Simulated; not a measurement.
# Ni2O4Ag4, PBE: a self-consistent calculation at fixed positions

Program: an electronic-structure code (development build), plane waves with its own PAW datasets. The cell is a crystal's, with a point defect. It was generated, and needn't be a real material.

## Input

Lengths are in Å, energies in eV and positions fractional. Keys for the starting density, mixing and convergence are left out.

```yaml
crystal:
  lattice:
    - [2.541661, 4.434611, 0.005032]
    - [2.518938, -1.465085, -0.020615]
    - [-0.790669, 1.436314, -8.011978]
  atoms:
    - { symbol: Ni, position: [0.980611, 0.976574, 0.980735] }
    - { symbol: O, position: [0.525911, 0.53115, 0.006311] }
    - { symbol: O, position: [0.192683, 0.438938, 0.852119] }
    - { symbol: O, position: [0.687723, 0.975306, 0.863758] }
    - { symbol: Ni, position: [0.296471, 0.047096, 0.136325] }
    - { symbol: O, position: [0.783012, 0.504481, 0.128594] }
    - { symbol: Ag, position: [0.39809, 0.84389, 0.658675] }
    - { symbol: Ag, position: [0.901885, 0.358952, 0.638509] }
    - { symbol: Ag, position: [0.135985, 0.60428, 0.329019] }
    - { symbol: Ag, position: [0.62275, 0.182426, 0.374206] }
kpoints:
  mp_grid: { grid: [4, 6, 3], shift: [0.0, 0.0, 0.0] }
magnetization:
  spin_polarized: false
scf:
  occupations: { method: fermi_dirac }
  lower_state_search: "off"
hamiltonian:
  pseudopotentials: { kind: paw }
  xc: pbe
basis:
  ecutwfc: 420
```

## Result

- Free energy: -44297.7900 eV per cell, -4429.7790 eV per atom (its zero depends on the PAW datasets)
- Energy extrapolated to zero smearing: -44297.6831 eV per cell
- Valence electrons: 136
- k-points at the start of the run: 38
- Spin: not polarised

Electrons near each atom are the smooth valence density's integral over a sphere (radii in Å: Ni 1.38, O 0.95, Ag 1.40). The spheres may overlap, only waves up to 11 Å⁻¹ are summed, and the values aren't ionic charges.

| Atom | Electrons |
|---|---|
| Ni 1 | 18.18 |
| O 2 | 5.38 |
| O 3 | 5.53 |
| O 4 | 5.48 |
| Ni 5 | 18.17 |
| O 6 | 5.47 |
| Ag 7 | 18.07 |
| Ag 8 | 18.07 |
| Ag 9 | 18.37 |
| Ag 10 | 18.07 |

Long-wave Fourier components of the smooth valence density, as the integral over the cell of the density times exp(-iG·r), in electrons:

| h k l | d, Å | Re | Im |
|---|---|---|---|
| 0 0 1 | 8.023 | 3.02 | -6.06 |
| 1 0 0 | 5.084 | 6.22 | -8.71 |
| 1 0 1 | 4.511 | 0.15 | -3.41 |
| 1 0 -1 | 4.106 | 18.4 | -8.81 |
| 0 0 2 | 4.011 | -1.77 | -7.87 |
| 1 0 2 | 3.321 | -2.67 | 15.5 |
| 1 0 -2 | 3.001 | 16.6 | 8.30 |
| 0 1 0 | 2.874 | 12.2 | -4.99 |
| 0 1 -1 | 2.860 | 21.9 | 4.76 |
| 0 0 3 | 2.674 | 35.7 | -1.25 |
| 0 1 1 | 2.574 | 11.6 | 3.87 |
| 0 1 -2 | 2.544 | 9.20 | 3.35 |
| 2 0 0 | 2.542 | 1.61 | 3.96 |
| 1 -1 1 | 2.521 | 15.5 | -7.10 |

This state isn't known to be the ground state. Spin polarisation was switched off, and a magnetic state may lie much lower.
